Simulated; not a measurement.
# Ag3Ni3Ge3, r2SCANh: a self-consistent calculation at fixed positions

Program: an electronic-structure code (development build), plane waves with its own PAW datasets. The cell is a known structure type with other elements put in, at an estimated volume. It was generated, and needn't be a real material.

## Input

Lengths are in Å, energies in eV and positions fractional. Keys for the starting density, mixing and convergence are left out.

```yaml
crystal:
  lattice:
    - [3.282256, 5.68503, 0.0]
    - [-3.282256, 5.68503, 0.0]
    - [0.0, 0.0, 3.880942]
  atoms:
    - { symbol: Ag, position: [0.3333, 0.3334, 0.5] }
    - { symbol: Ag, position: [0.6667, 0.6666, 0.5] }
    - { symbol: Ag, position: [0.0, 0.0, 0.0] }
    - { symbol: Ni, position: [0.5845, 0.4155, 0.0] }
    - { symbol: Ni, position: [0.4155, 0.0, 0.0] }
    - { symbol: Ni, position: [0.0, 0.5845, 0.0] }
    - { symbol: Ge, position: [0.2471, 0.7529, 0.5] }
    - { symbol: Ge, position: [0.7529, 0.0, 0.5] }
    - { symbol: Ge, position: [0.0, 0.2471, 0.5] }
kpoints:
  mp_grid: { grid: [2, 2, 3], shift: [0, 0, 0] }
magnetization:
  spin_polarized: false
scf:
  occupations: { method: gaussian, width: 0.0738 }
hamiltonian:
  pseudopotentials: { kind: paw }
  xc: r2scanh
basis:
  ecutwfc: 500
```

## Result

The hybrid ran on the mesh above. Its free energy and density were then corrected to a 3×3×5 mesh, by adding the change that an r2SCAN run showed between the two meshes.

- Free energy: -53245.1463 eV per cell, -5916.1274 eV per atom (its zero depends on the PAW datasets)
- Valence electrons: 153
- k-points at the start of the run: 6
- Spin: not polarised

Electrons near each atom are the smooth valence density's integral over a sphere (radii in Å: Ag 1.40, Ni 1.38, Ge 1.40). The spheres may overlap, only waves up to 11 Å⁻¹ are summed, and the values aren't ionic charges.

| Atom | Electrons |
|---|---|
| Ag 1 | 18.27 |
| Ag 2 | 18.27 |
| Ag 3 | 18.64 |
| Ni 4 | 17.26 |
| Ni 5 | 17.26 |
| Ni 6 | 17.26 |
| Ge 7 | 13.04 |
| Ge 8 | 13.04 |
| Ge 9 | 13.04 |

Long-wave Fourier components of the smooth valence density, as its integral over the cell times exp(-iG·r), in electrons:

| h k l | d, Å | Re | Im |
|---|---|---|---|
| 0 1 0 | 5.685 | 0.74 | 0.00 |
| 1 0 0 | 5.685 | 0.77 | -0.01 |
| 1 1 0 | 5.685 | 0.77 | -0.01 |
| 0 0 1 | 3.881 | -2.06 | 0.00 |
| 1 2 0 | 3.282 | 12.9 | -6.95 |
| 1 -1 0 | 3.282 | 12.9 | -6.95 |
| 2 1 0 | 3.282 | 12.9 | 6.97 |
| 0 1 1 | 3.205 | 5.84 | 0.00 |
| 0 1 -1 | 3.205 | 5.84 | 0.00 |
| 1 0 1 | 3.205 | 5.83 | 0.00 |
| 1 0 -1 | 3.205 | 5.83 | 0.00 |
| 1 1 1 | 3.205 | 5.83 | 0.00 |
| 1 1 -1 | 3.205 | 5.83 | 0.00 |
| 0 2 0 | 2.842 | 16.9 | 0.00 |

This state isn't known to be the ground state.
